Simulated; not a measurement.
# Sn2S2Ru3, PBE with spin-orbit coupling: a self-consistent calculation at fixed positions

Program: an electronic-structure code (development build), plane waves with its own PAW datasets. The cell is a known structure type with other elements put in, at an estimated volume. It was generated, and needn't be a real material.

## Input

Lengths are in Å, energies in eV and positions fractional. Keys for the starting density, mixing and convergence are left out.

```yaml
crystal:
  lattice:
    - [5.56843228, 0.0, 0.0]
    - [2.72678995, 4.85510813, 0.0]
    - [2.72678995, 1.59595764, 4.58530132]
  atoms:
    - { symbol: Sn, position: [0.5, 0.5, 0.5] }
    - { symbol: S, position: [0.215, 0.215, 0.215] }
    - { symbol: S, position: [0.785, 0.785, 0.785] }
    - { symbol: Sn, position: [0.0, 0.0, 0.0] }
    - { symbol: Ru, position: [0.0, 0.5, 0.5], spin: 2, spin_axis: [0.33719, -0.37863, 0.86194] }
    - { symbol: Ru, position: [0.5, 0.0, 0.5], spin: 2, spin_axis: [0.33719, -0.37863, 0.86194] }
    - { symbol: Ru, position: [0.5, 0.5, 0.0], spin: 2, spin_axis: [0.33719, -0.37863, 0.86194] }
kpoints:
  mp_grid: { grid: [4, 4, 4], shift: [0.0, 0.0, 0.0] }
magnetization:
  noncollinear: true
  spin_orbit: true
scf:
  occupations: { method: fermi_dirac, width: 0.0337 }
hamiltonian:
  pseudopotentials: { kind: paw_fr }
  xc: pbe
basis:
  ecutwfc: 420
```

## Result

- Free energy: -31499.2213 eV per cell, -4499.8888 eV per atom (its zero depends on the PAW datasets)
- Energy extrapolated to zero smearing: -31499.2082 eV per cell
- Valence electrons: 88
- k-points at the start of the run: 36
- Spin: spinor wavefunctions
- Total spin moment of the cell: about (0.0, -0.3, 0.5) μB

Electrons near each atom are the smooth valence density's integral over a sphere (radii in Å: Sn 1.40, S 1.32, Ru 1.40). The spheres may overlap, only waves up to 11 Å⁻¹ are summed, and the values aren't ionic charges. The spin moments are the program's own, under a smooth weight round each atom that overlaps its neighbours', so an atom can show some of a neighbour's spin and they needn't add up to the total.

| Atom | Electrons | Spin moment (x, y, z), μB |
|---|---|---|
| Sn 1 | 12.26 | 0.00, 0.00, 0.01 |
| S 2 | 5.67 | 0.00, -0.01, 0.01 |
| S 3 | 5.67 | 0.00, -0.01, 0.01 |
| Sn 4 | 12.25 | 0.00, -0.01, 0.01 |
| Ru 5 | 15.44 | 0.01, -0.08, 0.13 |
| Ru 6 | 15.44 | 0.01, -0.09, 0.13 |
| Ru 7 | 15.44 | 0.01, -0.08, 0.13 |

Long-wave Fourier components of the smooth valence density, as its integral over the cell times exp(-iG·r), in electrons:

| h k l | d, Å | Re | Im |
|---|---|---|---|
| 0 1 0 | 4.585 | -10.9 | 0.00 |
| 0 0 1 | 4.585 | -10.9 | 0.00 |
| 1 0 0 | 4.585 | -10.9 | 0.00 |
| 1 1 1 | 4.523 | 32.9 | 0.00 |
| 1 1 0 | 3.957 | 1.32 | 0.00 |
| 1 0 1 | 3.957 | 1.32 | 0.00 |
| 0 1 1 | 3.957 | 1.32 | 0.00 |
| 0 1 -1 | 2.813 | 10.7 | 0.00 |
| 1 -1 0 | 2.813 | 10.7 | 0.00 |
| 1 0 -1 | 2.813 | 10.7 | 0.00 |
| 1 2 1 | 2.784 | 9.02 | 0.00 |
| 1 1 2 | 2.784 | 9.02 | 0.00 |
| 2 1 1 | 2.784 | 9.02 | 0.00 |
| 1 -1 1 | 2.398 | 23.3 | 0.00 |

This state isn't known to be the ground state.
